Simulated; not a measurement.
# SbNaF6, a composed functional: a self-consistent calculation at fixed positions

Program: an electronic-structure code (development build), plane waves with its own PAW datasets. The cell is a known structure type with other elements put in, at an estimated volume, with no exact symmetry. It was generated, and needn't be a real material.

## Input

Lengths are in Å, energies in eV and positions fractional. Keys for the starting density, mixing and convergence are left out.

```yaml
crystal:
  lattice:
    - [0.07392082, 4.27457383, 4.27048803]
    - [4.3031794, 0.03669984, 4.30770901]
    - [4.28231866, 4.29093407, 0.05756058]
  atoms:
    - { symbol: Sb, position: [0.009301, 0.997912, 0.990974] }
    - { symbol: Na, position: [0.507086, 0.497648, 0.498172] }
    - { symbol: F, position: [0.803702, 0.213963, 0.219496] }
    - { symbol: F, position: [0.219215, 0.787106, 0.233568] }
    - { symbol: F, position: [0.215436, 0.783808, 0.773333] }
    - { symbol: F, position: [0.768023, 0.216761, 0.797783] }
    - { symbol: F, position: [0.20909, 0.230762, 0.791443] }
    - { symbol: F, position: [0.753625, 0.784046, 0.240097] }
kpoints:
  mp_grid: { grid: [4, 4, 4], shift: [0.0, 0.0, 0.0] }
magnetization:
  spin_polarized: false
scf:
  occupations: { method: fermi_dirac, width: 0.0156 }
  lower_state_search: "off"
hamiltonian:
  pseudopotentials: { kind: paw }
  xc: { exchange: { rpw86: 0.12, pbe: 0.88 }, correlation: vwn5 }
basis:
  ecutwfc: 420
```

## Result

- Free energy: -12963.1434 eV per cell, -1620.3929 eV per atom (its zero depends on the PAW datasets)
- Energy extrapolated to zero smearing: -12963.1434 eV per cell
- Valence electrons: 66
- k-points at the start of the run: 36
- Spin: not polarised

Electrons near each atom are the smooth valence density's integral over a sphere (radii in Å: Sb 1.40, Na 1.40, F 0.96). The spheres may overlap, only waves up to 11 Å⁻¹ are summed, and the values aren't ionic charges.

| Atom | Electrons |
|---|---|
| Sb 1 | 14.32 |
| Na 2 | 8.24 |
| F 3 | 6.76 |
| F 4 | 6.73 |
| F 5 | 6.77 |
| F 6 | 6.78 |
| F 7 | 6.78 |
| F 8 | 6.71 |

Long-wave Fourier components of the smooth valence density, as its integral over the cell times exp(-iG·r), in electrons:

| h k l | d, Å | Re | Im |
|---|---|---|---|
| 1 1 1 | 4.984 | 8.79 | 0.01 |
| 0 1 0 | 4.927 | 11.5 | -0.08 |
| 0 0 1 | 4.895 | 10.5 | 0.03 |
| 1 0 0 | 4.870 | 11.0 | -0.17 |
| 1 0 1 | 4.264 | 31.3 | 0.18 |
| 1 1 0 | 4.260 | 31.1 | -1.86 |
| 0 1 1 | 4.255 | 31.3 | -2.65 |
| 1 2 1 | 3.044 | 5.38 | 0.32 |
| 1 1 2 | 3.031 | 5.38 | 0.99 |
| 2 1 1 | 3.021 | 5.00 | -2.43 |
| 0 1 -1 | 3.007 | 5.87 | -1.95 |
| 1 -1 0 | 2.993 | 6.23 | 0.89 |
| 1 0 -1 | 2.977 | 5.92 | -1.29 |
| 1 2 2 | 2.592 | -0.74 | 0.10 |

This state isn't known to be the ground state.
